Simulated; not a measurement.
# Sb4Ag2Ce2, PBE: a self-consistent calculation at fixed positions

Program: an electronic-structure code (development build), plane waves with its own PAW datasets. The cell is strained, with displaced atoms. It was generated, and needn't be a real material.

## Input

Lengths are in Å, energies in eV and positions fractional. Keys for the starting density, mixing and convergence are left out.

```yaml
crystal:
  lattice:
    - [4.245248, 0.001977, -0.005306]
    - [0.001977, 4.256384, -0.00856]
    - [-0.013037, -0.021031, 10.454405]
  atoms:
    - { symbol: Sb, position: [0.785094, 0.245345, 0.010853], spin: 0.0 }
    - { symbol: Sb, position: [0.233463, 0.781406, 0.001399], spin: 0.0 }
    - { symbol: Ag, position: [0.771622, 0.27914, 0.51159], spin: 0.0 }
    - { symbol: Ag, position: [0.292998, 0.773355, 0.50342], spin: 0.0 }
    - { symbol: Sb, position: [0.246735, 0.236465, 0.659712], spin: 0.0 }
    - { symbol: Sb, position: [0.77289, 0.711881, 0.305325], spin: 0.0 }
    - { symbol: Ce, position: [0.30023, 0.276866, 0.240966], spin: 1.0 }
    - { symbol: Ce, position: [0.781031, 0.758763, 0.770316], spin: -1.0 }
kpoints:
  mp_grid: { grid: [4, 4, 2], shift: [0.0, 0.5, 0.0] }
magnetization:
  spin_polarized: true
scf:
  occupations: { method: fermi_dirac }
hamiltonian:
  pseudopotentials: { kind: paw }
  xc: pbe
basis:
  ecutwfc: 420
```

## Result

- Free energy: -54274.2651 eV per cell, -6784.2831 eV per atom (its zero depends on the PAW datasets)
- Energy extrapolated to zero smearing: -54274.0785 eV per cell
- Valence electrons: 122
- k-points at the start of the run: 16
- Spin: collinear
- Total spin moment of the cell: about -0.3 μB

Electrons near each atom are the smooth valence density's integral over a sphere (radii in Å: Sb 1.40, Ag 1.40, Ce 1.40). The spheres may overlap, only waves up to 11 Å⁻¹ are summed, and the values aren't ionic charges. The spin moments are the program's own, from other spheres that don't overlap.

| Atom | Electrons | Spin moment, μB |
|---|---|---|
| Sb 1 | 13.24 | 0.00 |
| Sb 2 | 13.24 | 0.00 |
| Ag 3 | 18.24 | 0.00 |
| Ag 4 | 18.20 | 0.00 |
| Sb 5 | 13.42 | 0.01 |
| Sb 6 | 13.31 | -0.01 |
| Ce 7 | 9.46 | 0.42 |
| Ce 8 | 9.38 | -0.72 |

Long-wave Fourier components of the smooth valence density, as its integral over the cell times exp(-iG·r), in electrons:

| h k l | d, Å | Re | Im |
|---|---|---|---|
| 0 0 1 | 10.454 | -18.6 | -0.84 |
| 0 0 2 | 5.227 | 25.7 | -7.06 |
| 0 1 0 | 4.256 | -0.56 | -0.33 |
| 1 0 0 | 4.245 | 2.60 | 0.28 |
| 0 1 -1 | 3.948 | -2.62 | -2.15 |
| 1 0 -1 | 3.937 | -1.48 | 0.03 |
| 0 1 1 | 3.937 | 9.24 | 6.86 |
| 1 0 1 | 3.930 | 11.1 | 4.00 |
| 0 0 3 | 3.485 | 7.54 | 8.39 |
| 0 1 -2 | 3.307 | 22.9 | -1.08 |
| 1 0 -2 | 3.299 | 15.0 | -4.02 |
| 0 1 2 | 3.294 | -15.3 | -4.72 |
| 1 0 2 | 3.291 | -13.4 | -2.50 |
| 1 1 0 | 3.007 | 15.1 | -10.2 |

This state isn't known to be the ground state. An open f shell has many self-consistent states, and a run often ends in a higher one.
